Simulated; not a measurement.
# Au9Pd9, PBE: a self-consistent calculation at fixed positions

Program: an electronic-structure code (development build), plane waves with its own PAW datasets. The cell is a slab in vacuum. It was generated, and needn't be a real material.

## Input

Lengths are in Å, energies in eV and positions fractional. Keys for the starting density, mixing and convergence are left out.

```yaml
crystal:
  lattice:
    - [2.898873, 0.0, 0.0]
    - [0.048699, -2.857333, 0.0]
    - [0.0, 0.0, 43.255722]
  atoms:
    - { symbol: Au, position: [0.009514, 0.991172, 0.059365] }
    - { symbol: Au, position: [0.035401, 0.967461, 0.140431] }
    - { symbol: Au, position: [0.04068, 0.997208, 0.222548] }
    - { symbol: Au, position: [0.043907, 0.993266, 0.30213] }
    - { symbol: Au, position: [0.065171, 0.976673, 0.383953] }
    - { symbol: Au, position: [0.06698, 0.993917, 0.46299] }
    - { symbol: Au, position: [0.100247, 0.987823, 0.544652] }
    - { symbol: Au, position: [0.100389, 0.972169, 0.626144] }
    - { symbol: Au, position: [0.104553, 0.959062, 0.70546] }
    - { symbol: Pd, position: [0.515728, 0.508887, 0.020872] }
    - { symbol: Pd, position: [0.5358, 0.496916, 0.101938] }
    - { symbol: Pd, position: [0.516148, 0.483521, 0.181117] }
    - { symbol: Pd, position: [0.535141, 0.481789, 0.261471] }
    - { symbol: Pd, position: [0.543796, 0.482618, 0.342736] }
    - { symbol: Pd, position: [0.579379, 0.484141, 0.423129] }
    - { symbol: Pd, position: [0.574715, 0.495777, 0.502609] }
    - { symbol: Pd, position: [0.580371, 0.476964, 0.584425] }
    - { symbol: Pd, position: [0.609559, 0.482654, 0.666123] }
kpoints:
  mp_grid: { grid: [6, 6, 1], shift: [0.0, 0.5, 0.0] }
magnetization:
  spin_polarized: false
scf:
  occupations: { method: fermi_dirac }
  lower_state_search: "off"
hamiltonian:
  pseudopotentials: { kind: paw }
  xc: pbe
basis:
  ecutwfc: 420
```

## Result

- Free energy: -181096.2535 eV per cell, -10060.9030 eV per atom (its zero depends on the PAW datasets)
- Energy extrapolated to zero smearing: -181096.0150 eV per cell
- Valence electrons: 333
- k-points at the start of the run: 18
- Spin: not polarised

Electrons near each atom are the smooth valence density's integral over a sphere (radii in Å: Au 1.40, Pd 1.40). The spheres may overlap, only waves up to 11 Å⁻¹ are summed, and the values aren't ionic charges.

| Atom | Electrons |
|---|---|
| Au 1 | 18.10 |
| Au 2 | 18.16 |
| Au 3 | 18.13 |
| Au 4 | 18.10 |
| Au 5 | 18.13 |
| Au 6 | 18.15 |
| Au 7 | 18.09 |
| Au 8 | 18.09 |
| Au 9 | 17.90 |
| Pd 10 | 17.32 |
| Pd 11 | 17.57 |
| Pd 12 | 17.53 |
| Pd 13 | 17.61 |
| Pd 14 | 17.53 |
| Pd 15 | 17.63 |
| Pd 16 | 17.54 |
| Pd 17 | 17.54 |
| Pd 18 | 17.59 |

Long-wave Fourier components of the smooth valence density, as its integral over the cell times exp(-iG·r), in electrons:

| h k l | d, Å | Re | Im |
|---|---|---|---|
| 0 0 1 | 43.256 | -72.3 | -83.9 |
| 0 0 2 | 21.628 | 10.1 | -71.1 |
| 0 0 3 | 14.419 | 22.0 | -15.1 |
| 0 0 4 | 10.814 | -10.3 | -1.47 |
| 0 0 5 | 8.651 | -11.3 | -26.5 |
| 0 0 6 | 7.209 | 8.70 | -19.5 |
| 0 0 7 | 6.179 | 7.10 | -0.33 |
| 0 0 8 | 5.407 | -8.66 | -7.68 |
| 0 0 9 | 4.806 | -0.88 | -20.3 |
| 0 0 10 | 4.326 | 5.02 | -9.76 |
| 0 0 11 | 3.932 | -4.70 | -2.84 |
| 0 0 12 | 3.605 | -9.35 | -4.89 |
| 0 0 13 | 3.327 | 0.37 | -14.5 |
| 0 0 14 | 3.090 | 2.28 | 0.87 |

This state isn't known to be the ground state.
